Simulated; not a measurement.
# OAlH3, PBE: a self-consistent calculation at fixed positions

Program: an electronic-structure code (development build), plane waves with its own PAW datasets. The system is an isolated atom, molecule or cluster in a periodic box.

## Input

Lengths are in Å, energies in eV and positions fractional. Keys for the starting density, mixing and convergence are left out.

```yaml
crystal:
  lattice:
    - [10.331844, 0.0, 0.0]
    - [0.0, 10.906013, 0.0]
    - [0.0, 0.0, 11.620053]
  atoms:
    - { symbol: O, position: [0.450031573, 0.390322734, 0.590988533] }
    - { symbol: Al, position: [0.528799003, 0.468384617, 0.4724589] }
    - { symbol: H, position: [0.412014058, 0.447779677, 0.633662172] }
    - { symbol: H, position: [0.587985942, 0.400399041, 0.366337828] }
    - { symbol: H, position: [0.536388872, 0.609677266, 0.463322809] }
kpoints:
  mp_grid: { grid: [1, 1, 1], shift: [0.0, 0.0, 0.0] }
magnetization:
  spin_polarized: false
scf:
  occupations: { method: fermi_dirac }
  lower_state_search: "off"
hamiltonian:
  pseudopotentials: { kind: paw }
  xc: pbe
basis:
  ecutwfc: 420
```

## Result

- Free energy: -1151.9784 eV per cell, -230.3957 eV per atom (its zero depends on the PAW datasets)
- Energy extrapolated to zero smearing: -1151.9784 eV per cell
- Valence electrons: 12
- k-points at the start of the run: 1
- Spin: not polarised

Electrons near each atom are the smooth valence density's integral over a sphere (radii in Å: O 0.95, Al 1.40, H 0.66). The spheres may overlap, only waves up to 11 Å⁻¹ are summed, and the values aren't ionic charges.

| Atom | Electrons |
|---|---|
| O 1 | 5.91 |
| Al 2 | 2.65 |
| H 3 | 1.28 |
| H 4 | 0.69 |
| H 5 | 0.70 |

Long-wave Fourier components of the smooth valence density, as its integral over the cell times exp(-iG·r), in electrons:

| h k l | d, Å | Re | Im |
|---|---|---|---|
| 0 0 1 | 11.620 | -9.81 | 2.49 |
| 0 1 0 | 10.906 | -9.40 | -4.61 |
| 1 0 0 | 10.332 | -10.8 | -1.09 |
| 0 1 1 | 7.952 | 9.61 | 1.68 |
| 0 1 -1 | 7.952 | 5.77 | 5.42 |
| 1 0 1 | 7.721 | 10.7 | -1.45 |
| 1 0 -1 | 7.721 | 6.96 | 3.25 |
| 1 1 0 | 7.500 | 7.33 | 4.92 |
| 1 -1 0 | 7.500 | 9.53 | -3.31 |
| 1 1 1 | 6.302 | -9.24 | -3.02 |
| 1 1 -1 | 6.302 | -2.67 | -4.65 |
| 1 -1 1 | 6.302 | -7.54 | 5.24 |
| 1 -1 -1 | 6.302 | -8.22 | -0.20 |
| 0 0 2 | 5.810 | 4.66 | -3.99 |

This state isn't known to be the ground state.
